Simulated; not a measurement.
# Cs2YCl6Fe, PBE +U: a self-consistent calculation at fixed positions

Program: an electronic-structure code (development build), plane waves with its own PAW datasets. The cell is a known structure type with other elements put in, at an estimated volume. It was generated, and needn't be a real material.

## Input

Lengths are in Å, energies in eV and positions fractional. Keys for the starting density, mixing and convergence are left out.

```yaml
crystal:
  lattice:
    - [0.0, 5.31739572, 5.31739572]
    - [5.31739572, 0.0, 5.31739572]
    - [5.31739572, 5.31739572, 0.0]
  symmetry: { detect: false, time_reversal: true }
  atoms:
    - { symbol: Cs, position: [0.25, 0.25, 0.25] }
    - { symbol: Cs, position: [0.75, 0.75, 0.75] }
    - { symbol: "Y", position: [0.0, 0.0, 0.0] }
    - { symbol: Cl, position: [0.7561, 0.2439, 0.2439] }
    - { symbol: Cl, position: [0.2439, 0.7561, 0.2439] }
    - { symbol: Cl, position: [0.2439, 0.7561, 0.7561] }
    - { symbol: Cl, position: [0.7561, 0.2439, 0.7561] }
    - { symbol: Cl, position: [0.2439, 0.2439, 0.7561] }
    - { symbol: Cl, position: [0.7561, 0.7561, 0.2439] }
    - { symbol: Fe, position: [0.5, 0.5, 0.5], spin: 4.0 }
kpoints:
  mp_grid: { grid: [3, 3, 3], shift: [0.0, 0.0, 0.0] }
magnetization:
  spin_polarized: true
scf:
  occupations: { method: gaussian, width: 0.1369 }
  lower_state_search: "off"
hamiltonian:
  pseudopotentials: { kind: paw }
  xc: pbe
  hubbard:
    projectors: all-electron-ortho-atomic
    sites: [{ l: d, u_eff: 5.66, site: 9 }]
basis:
  ecutwfc: 420
```

## Result

- Free energy: -26164.0395 eV per cell, -2616.4040 eV per atom (its zero depends on the PAW datasets)
- Energy extrapolated to zero smearing: -26164.0395 eV per cell
- Valence electrons: 87
- k-points at the start of the run: 14
- Spin: collinear
- Total spin moment of the cell: about 3.0 μB

Electrons near each atom are the smooth valence density's integral over a sphere (radii in Å: Cs 1.40, Y 1.40, Cl 1.28, Fe 1.40). The spheres may overlap, only waves up to 11 Å⁻¹ are summed, and the values aren't ionic charges. The spin moments are the program's own, from other spheres that don't overlap.

| Atom | Electrons | Spin moment, μB |
|---|---|---|
| Cs 1 | 6.68 | 0.00 |
| Cs 2 | 6.68 | 0.00 |
| Y 3 | 8.91 | 0.01 |
| Cl 4 | 6.25 | 0.00 |
| Cl 5 | 6.25 | 0.00 |
| Cl 6 | 6.25 | 0.00 |
| Cl 7 | 6.25 | 0.00 |
| Cl 8 | 6.25 | 0.00 |
| Cl 9 | 6.25 | 0.00 |
| Fe 10 | 14.97 | 2.83 |

Eigenvalues of the Hubbard occupation matrices (spin up; spin down):

- Fe 10 3d: 0.99 0.99 0.99 0.99 0.99; 0.01 0.02 0.02 0.97 0.97

Long-wave Fourier components of the smooth valence density, as its integral over the cell times exp(-iG·r), in electrons:

| h k l | d, Å | Re | Im |
|---|---|---|---|
| 0 0 1 | 6.140 | -4.43 | 0.00 |
| 0 1 0 | 6.140 | -4.42 | 0.00 |
| 1 0 0 | 6.140 | -4.42 | 0.00 |
| 1 1 1 | 6.140 | -4.42 | 0.00 |
| 0 1 1 | 5.317 | 21.6 | 0.00 |
| 1 0 1 | 5.317 | 21.6 | 0.00 |
| 1 1 0 | 5.317 | 21.6 | 0.00 |
| 0 1 -1 | 3.760 | 18.7 | 0.00 |
| 1 0 -1 | 3.760 | 18.7 | 0.00 |
| 1 1 2 | 3.760 | 18.7 | 0.00 |
| 1 2 1 | 3.760 | 18.7 | 0.00 |
| 1 -1 0 | 3.760 | 18.7 | 0.00 |
| 2 1 1 | 3.760 | 18.7 | 0.00 |
| 0 1 2 | 3.207 | -6.61 | 0.00 |

This state isn't known to be the ground state.
